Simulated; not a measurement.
# Ba3Zn2Sb4, r2SCAN: a self-consistent calculation at fixed positions

Program: an electronic-structure code (development build), plane waves with its own PAW datasets. The cell is a known structure type with other elements put in, then strained and with its atoms displaced. It was generated, and needn't be a real material.

## Input

Lengths are in Å, energies in eV and positions fractional. Keys for the starting density, mixing and convergence are left out.

```yaml
crystal:
  lattice:
    - [-0.003895, 4.671792, 0.008106]
    - [8.8172, -2.343221, -0.008734]
    - [2.963801, -0.014435, -6.910615]
  atoms:
    - { symbol: Ba, position: [0.107243, 0.270732, 0.427683] }
    - { symbol: Ba, position: [0.847559, 0.708521, 0.589927] }
    - { symbol: Ba, position: [0.008353, 0.011974, 0.997947] }
    - { symbol: Zn, position: [0.340865, 0.654674, 0.982629] }
    - { symbol: Zn, position: [0.667665, 0.342278, 0.014274] }
    - { symbol: Sb, position: [0.169577, 0.394994, 0.850639] }
    - { symbol: Sb, position: [0.773804, 0.577616, 0.153993] }
    - { symbol: Sb, position: [0.497957, 0.981959, 0.694091] }
    - { symbol: Sb, position: [0.530515, 0.026988, 0.308843] }
kpoints:
  mp_grid: { grid: [4, 3, 3], shift: [0.5, 0.0, 0.5] }
magnetization:
  spin_polarized: false
scf:
  occupations: { method: fermi_dirac, width: 0.0188 }
  lower_state_search: "off"
hamiltonian:
  pseudopotentials: { kind: paw }
  xc: r2scan
basis:
  ecutwfc: 500
```

## Result

- Free energy: -50548.7692 eV per cell, -5616.5299 eV per atom (its zero depends on the PAW datasets)
- Energy extrapolated to zero smearing: -50548.7690 eV per cell
- Valence electrons: 114
- k-points at the start of the run: 18
- Spin: not polarised

Electrons near each atom are the smooth valence density's integral over a sphere (radii in Å: Ba 1.40, Zn 1.40, Sb 1.40). The spheres may overlap, only waves up to 11 Å⁻¹ are summed, and the values aren't ionic charges.

| Atom | Electrons |
|---|---|
| Ba 1 | 7.39 |
| Ba 2 | 7.35 |
| Ba 3 | 7.43 |
| Zn 4 | 11.24 |
| Zn 5 | 11.34 |
| Sb 6 | 13.33 |
| Sb 7 | 13.30 |
| Sb 8 | 13.26 |
| Sb 9 | 13.27 |

Long-wave Fourier components of the smooth valence density, as its integral over the cell times exp(-iG·r), in electrons:

| h k l | d, Å | Re | Im |
|---|---|---|---|
| 0 1 0 | 8.100 | -3.25 | -3.75 |
| 0 0 1 | 6.909 | 22.3 | 0.92 |
| 0 1 1 | 6.729 | -25.1 | -0.38 |
| 1 -1 0 | 4.489 | -13.3 | 2.95 |
| 1 0 0 | 4.489 | -12.1 | 4.48 |
| 0 1 -1 | 4.459 | -22.7 | -1.65 |
| 0 2 1 | 4.315 | -14.2 | -1.05 |
| 0 2 0 | 4.050 | 18.2 | -1.83 |
| 1 -1 -1 | 3.974 | 18.4 | 0.80 |
| 1 0 1 | 3.961 | 17.5 | 1.56 |
| 0 1 2 | 3.757 | 1.22 | 0.63 |
| 1 0 -1 | 3.594 | -15.3 | -3.10 |
| 1 -1 1 | 3.584 | -12.7 | -1.14 |
| 1 -2 -1 | 3.543 | 17.8 | -0.95 |

This state isn't known to be the ground state.
